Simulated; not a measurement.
# Rh2F6, a composed functional: a self-consistent calculation at fixed positions

Program: an electronic-structure code (development build), plane waves with its own PAW datasets. The cell is a known structure type with other elements put in, at an estimated volume. It was generated, and needn't be a real material.

## Input

Lengths are in Å, energies in eV and positions fractional. Keys for the starting density, mixing and convergence are left out.

```yaml
crystal:
  lattice:
    - [0.0, -2.755102, 4.045929]
    - [2.247706, -1.593226, -4.045929]
    - [3.082199, 1.593226, 4.045929]
  atoms:
    - { symbol: Rh, position: [0.0, 0.0, 0.0] }
    - { symbol: Rh, position: [0.5, 0.5, 0.5] }
    - { symbol: F, position: [0.4, 0.9, 0.75] }
    - { symbol: F, position: [0.1, 0.25, 0.75] }
    - { symbol: F, position: [0.75, 0.6, 0.75] }
    - { symbol: F, position: [0.6, 0.1, 0.25] }
    - { symbol: F, position: [0.9, 0.75, 0.25] }
    - { symbol: F, position: [0.25, 0.4, 0.25] }
kpoints:
  mp_grid: { grid: [5, 5, 4], shift: [0.5, 0.5, 0.5] }
magnetization:
  spin_polarized: false
scf:
  occupations: { method: fermi_dirac, width: 0.0604 }
  lower_state_search: "off"
hamiltonian:
  pseudopotentials: { kind: paw }
  xc: { exchange: r2scan, correlation: pbe }
basis:
  ecutwfc: 500
```

## Result

- Free energy: -17685.6234 eV per cell, -2210.7029 eV per atom (its zero depends on the PAW datasets)
- Energy extrapolated to zero smearing: -17685.6234 eV per cell
- Valence electrons: 76
- k-points at the start of the run: 30
- Spin: not polarised

Electrons near each atom are the smooth valence density's integral over a sphere (radii in Å: Rh 1.40, F 0.96). The spheres may overlap, only waves up to 11 Å⁻¹ are summed, and the values aren't ionic charges.

| Atom | Electrons |
|---|---|
| Rh 1 | 16.74 |
| Rh 2 | 16.74 |
| F 3 | 6.79 |
| F 4 | 6.79 |
| F 5 | 6.79 |
| F 6 | 6.79 |
| F 7 | 6.79 |
| F 8 | 6.79 |

Long-wave Fourier components of the smooth valence density, as its integral over the cell times exp(-iG·r), in electrons:

| h k l | d, Å | Re | Im |
|---|---|---|---|
| 0 1 -1 | 3.594 | 25.7 | 0.00 |
| 1 -1 0 | 3.594 | 25.7 | 0.00 |
| 1 0 1 | 3.594 | 25.7 | 0.00 |
| 1 0 -1 | 2.647 | 17.0 | 0.00 |
| 1 -1 2 | 2.647 | 17.0 | 0.00 |
| 0 1 1 | 2.647 | 17.0 | 0.00 |
| 1 -2 1 | 2.447 | 3.23 | 0.00 |
| 2 -1 1 | 2.447 | 3.23 | 0.00 |
| 1 1 0 | 2.447 | 3.23 | 0.00 |
| 0 0 2 | 2.260 | -11.0 | 0.00 |
| 1 1 -1 | 2.152 | -22.0 | 0.00 |
| 2 -1 0 | 2.152 | 22.0 | 0.00 |
| 2 -1 2 | 2.152 | -22.0 | 0.00 |
| 1 -2 0 | 2.152 | -22.0 | 0.00 |

This state isn't known to be the ground state.
